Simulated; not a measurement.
# In2Cd2Br2S4, a composed functional: a self-consistent calculation at fixed positions

Program: an electronic-structure code (development build), plane waves with its own PAW datasets. The cell is a known structure type with other elements put in, at an estimated volume. It was generated, and needn't be a real material.

## Input

Lengths are in Å, energies in eV and positions fractional. Keys for the starting density, mixing and convergence are left out.

```yaml
crystal:
  lattice:
    - [0.0, 3.920372, 0.0]
    - [6.340312, -1.960186, 0.0]
    - [0.174883, 0.0, -9.363483]
  atoms:
    - { symbol: In, position: [0.28313, 0.56626, 0.30409] }
    - { symbol: In, position: [0.71687, 0.43374, 0.69591] }
    - { symbol: Cd, position: [0.0, 0.0, 0.5] }
    - { symbol: Cd, position: [0.0, 0.0, 0.0] }
    - { symbol: Br, position: [0.63792, 0.27584, 0.0724] }
    - { symbol: Br, position: [0.36208, 0.72416, 0.9276] }
    - { symbol: S, position: [0.9196, 0.8392, 0.2559] }
    - { symbol: S, position: [0.0804, 0.1608, 0.7441] }
    - { symbol: S, position: [0.3567, 0.7134, 0.5534] }
    - { symbol: S, position: [0.6433, 0.2866, 0.4466] }
kpoints:
  mp_grid: { grid: [5, 3, 2], shift: [0.5, 0.5, 0.5] }
magnetization:
  spin_polarized: false
scf:
  occupations: { method: fermi_dirac }
  lower_state_search: "off"
hamiltonian:
  pseudopotentials: { kind: paw }
  xc: { exchange: r2scan, correlation: pbesol }
basis:
  ecutwfc: 500
```

## Result

- Free energy: -37035.0722 eV per cell, -3703.5072 eV per atom (its zero depends on the PAW datasets)
- Energy extrapolated to zero smearing: -37035.0706 eV per cell
- Valence electrons: 104
- k-points at the start of the run: 15
- Spin: not polarised

Electrons near each atom are the smooth valence density's integral over a sphere (radii in Å: In 1.40, Cd 1.40, Br 1.40, S 1.32). The spheres may overlap, only waves up to 11 Å⁻¹ are summed, and the values aren't ionic charges.

| Atom | Electrons |
|---|---|
| In 1 | 11.18 |
| In 2 | 11.18 |
| Cd 3 | 18.70 |
| Cd 4 | 18.67 |
| Br 5 | 6.16 |
| Br 6 | 6.16 |
| S 7 | 5.37 |
| S 8 | 5.37 |
| S 9 | 5.35 |
| S 10 | 5.35 |

Long-wave Fourier components of the smooth valence density, as its integral over the cell times exp(-iG·r), in electrons:

| h k l | d, Å | Re | Im |
|---|---|---|---|
| 0 0 1 | 9.364 | -7.41 | 0.00 |
| 0 1 0 | 6.339 | 16.9 | 0.00 |
| 0 1 1 | 5.295 | 14.9 | 0.00 |
| 0 1 -1 | 5.204 | -1.60 | 0.00 |
| 0 0 2 | 4.682 | 22.1 | 0.00 |
| 0 1 2 | 3.800 | 30.2 | 0.00 |
| 1 0 0 | 3.745 | 23.3 | 0.00 |
| 1 -1 0 | 3.745 | 23.3 | 0.00 |
| 0 1 -2 | 3.733 | 43.6 | 0.00 |
| 1 0 1 | 3.484 | -7.41 | 0.00 |
| 1 -1 -1 | 3.484 | -7.41 | 0.00 |
| 1 0 -1 | 3.471 | 8.52 | 0.00 |
| 1 -1 1 | 3.471 | 8.52 | 0.00 |
| 0 2 0 | 3.170 | 24.4 | 0.00 |

This state isn't known to be the ground state.
